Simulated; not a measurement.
# SbLuPt, a composed functional: a self-consistent calculation at fixed positions

Program: an electronic-structure code (development build), plane waves with its own PAW datasets. The cell is a crystal's, with a point defect. It was generated, and needn't be a real material.

## Input

Lengths are in Å, energies in eV and positions fractional. Keys for the starting density, mixing and convergence are left out.

```yaml
crystal:
  lattice:
    - [0.108742, 3.107727, 3.129539]
    - [3.139361, 0.030793, 3.207488]
    - [3.188786, 3.235101, -0.018632]
  atoms:
    - { symbol: Sb, position: [0.974769, 0.018363, 0.988469] }
    - { symbol: Lu, position: [0.477114, 0.487761, 0.518351] }
    - { symbol: Pt, position: [0.255482, 0.242986, 0.240198] }
kpoints:
  mp_grid: { grid: [5, 5, 5], shift: [0.0, 0.5, 0.5] }
magnetization:
  spin_polarized: false
scf:
  occupations: { method: fermi_dirac }
  lower_state_search: "off"
hamiltonian:
  pseudopotentials: { kind: paw }
  xc: { exchange: r2scan, correlation: pbe }
basis:
  ecutwfc: 500
```

## Result

- Free energy: -33778.5593 eV per cell, -11259.5198 eV per atom (its zero depends on the PAW datasets)
- Energy extrapolated to zero smearing: -33778.5590 eV per cell
- Valence electrons: 58
- k-points at the start of the run: 63
- Spin: not polarised

Electrons near each atom are the smooth valence density's integral over a sphere (radii in Å: Sb 1.40, Lu 1.40, Pt 1.40). The spheres may overlap, only waves up to 11 Å⁻¹ are summed, and the values aren't ionic charges.

| Atom | Electrons |
|---|---|
| Sb 1 | 13.38 |
| Lu 2 | 23.13 |
| Pt 3 | 17.42 |

Long-wave Fourier components of the smooth valence density, as the integral over the cell of the density times exp(-iG·r), in electrons:

| h k l | d, Å | Re | Im |
|---|---|---|---|
| 0 0 1 | 3.708 | -7.89 | -9.94 |
| 1 1 1 | 3.681 | -9.67 | 12.0 |
| 0 1 0 | 3.630 | -8.22 | -15.4 |
| 1 0 0 | 3.513 | -9.09 | -13.6 |
| 1 1 0 | 3.176 | 15.2 | 4.18 |
| 1 0 1 | 3.152 | 15.3 | 2.31 |
| 0 1 1 | 3.106 | 15.5 | -2.25 |
| 0 1 -1 | 2.273 | 28.3 | 1.31 |
| 1 1 2 | 2.271 | 28.5 | 2.15 |
| 1 2 1 | 2.243 | 28.0 | 3.42 |
| 2 1 1 | 2.203 | 27.1 | 5.43 |
| 1 0 -1 | 2.199 | 27.1 | 3.36 |
| 1 -1 0 | 2.158 | 26.8 | 2.05 |
| 1 0 2 | 1.940 | -7.25 | 8.63 |

This state isn't known to be the ground state.
